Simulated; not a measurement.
# Ba2Mn2F8, a composed functional: a self-consistent calculation at fixed positions

Program: an electronic-structure code (development build), plane waves with its own PAW datasets. The cell is a slab in vacuum. It was generated, and needn't be a real material.

## Input

Lengths are in Å, energies in eV and positions fractional. Keys for the starting density, mixing and convergence are left out.

```yaml
crystal:
  lattice:
    - [6.103436, 0.0, 0.0]
    - [0.185553, -10.64787, 0.0]
    - [0.0, 0.0, 19.69517002]
  atoms:
    - { symbol: Ba, position: [0.522947, 0.506011, 0.53190286] }
    - { symbol: Ba, position: [0.039509, 0.870499, 0.52229696] }
    - { symbol: Mn, position: [0.990064, 0.286471, 0.48615637], spin: 4.5 }
    - { symbol: Mn, position: [0.488796, 0.086121, 0.56729334], spin: 4.5 }
    - { symbol: F, position: [0.276379, 0.380364, 0.44861242] }
    - { symbol: F, position: [0.766676, 0.724711, 0.45103881] }
    - { symbol: F, position: [0.807588, 0.425796, 0.43157789] }
    - { symbol: F, position: [0.294872, 0.669652, 0.45714159] }
    - { symbol: F, position: [0.651145, 0.226104, 0.51038037] }
    - { symbol: F, position: [0.136375, 0.145495, 0.54453468] }
    - { symbol: F, position: [0.966171, 0.422544, 0.56842211] }
    - { symbol: F, position: [0.478939, 0.956264, 0.48691811] }
kpoints:
  mp_grid: { grid: [3, 2, 1], shift: [0.0, 0.5, 0.0] }
magnetization:
  spin_polarized: true
scf:
  occupations: { method: fermi_dirac }
hamiltonian:
  pseudopotentials: { kind: paw }
  xc: { exchange: b88, correlation: lda }
efield:
  axis: 3
  dipole_correction: true
basis:
  ecutwfc: 420
```

## Result

- Free energy: -26500.7249 eV per cell, -2208.3937 eV per atom (its zero depends on the PAW datasets)
- Energy extrapolated to zero smearing: -26500.6494 eV per cell
- Valence electrons: 106
- k-points at the start of the run: 3
- Spin: collinear
- Total spin moment of the cell: about 10.0 μB

Electrons near each atom are the smooth valence density's integral over a sphere (radii in Å: Ba 1.40, Mn 1.40, F 0.96). The spheres may overlap, only waves up to 11 Å⁻¹ are summed, and the values aren't ionic charges. The spin moments are the program's own, from other spheres that don't overlap.

| Atom | Electrons | Spin moment, μB |
|---|---|---|
| Ba 1 | 7.28 | 0.00 |
| Ba 2 | 7.26 | 0.01 |
| Mn 3 | 13.78 | 3.82 |
| Mn 4 | 13.74 | 4.12 |
| F 5 | 6.64 | 0.02 |
| F 6 | 6.58 | -0.10 |
| F 7 | 6.61 | -0.01 |
| F 8 | 6.61 | -0.07 |
| F 9 | 6.67 | 0.08 |
| F 10 | 6.69 | 0.06 |
| F 11 | 6.67 | 0.07 |
| F 12 | 6.63 | 0.11 |

Long-wave Fourier components of the smooth valence density, as its integral over the cell times exp(-iG·r), in electrons:

| h k l | d, Å | Re | Im |
|---|---|---|---|
| 0 0 1 | 19.695 | -101 | 3.22 |
| 0 1 0 | 10.648 | -4.05 | -23.2 |
| 0 0 2 | 9.848 | 85.5 | -5.19 |
| 0 1 1 | 9.367 | 9.08 | 30.0 |
| 0 1 -1 | 9.367 | -1.97 | 13.8 |
| 0 1 2 | 7.230 | -12.2 | -33.0 |
| 0 1 -2 | 7.230 | 7.91 | -3.86 |
| 0 0 3 | 6.565 | -64.1 | 5.22 |
| 1 0 0 | 6.103 | 0.15 | 0.02 |
| 1 0 1 | 5.829 | 1.21 | -2.70 |
| 1 0 -1 | 5.829 | -2.14 | 3.03 |
| 0 1 3 | 5.588 | 12.8 | 32.1 |
| 0 1 -3 | 5.588 | -12.9 | -4.81 |
| 1 1 0 | 5.335 | -12.9 | -13.3 |

This state isn't known to be the ground state.
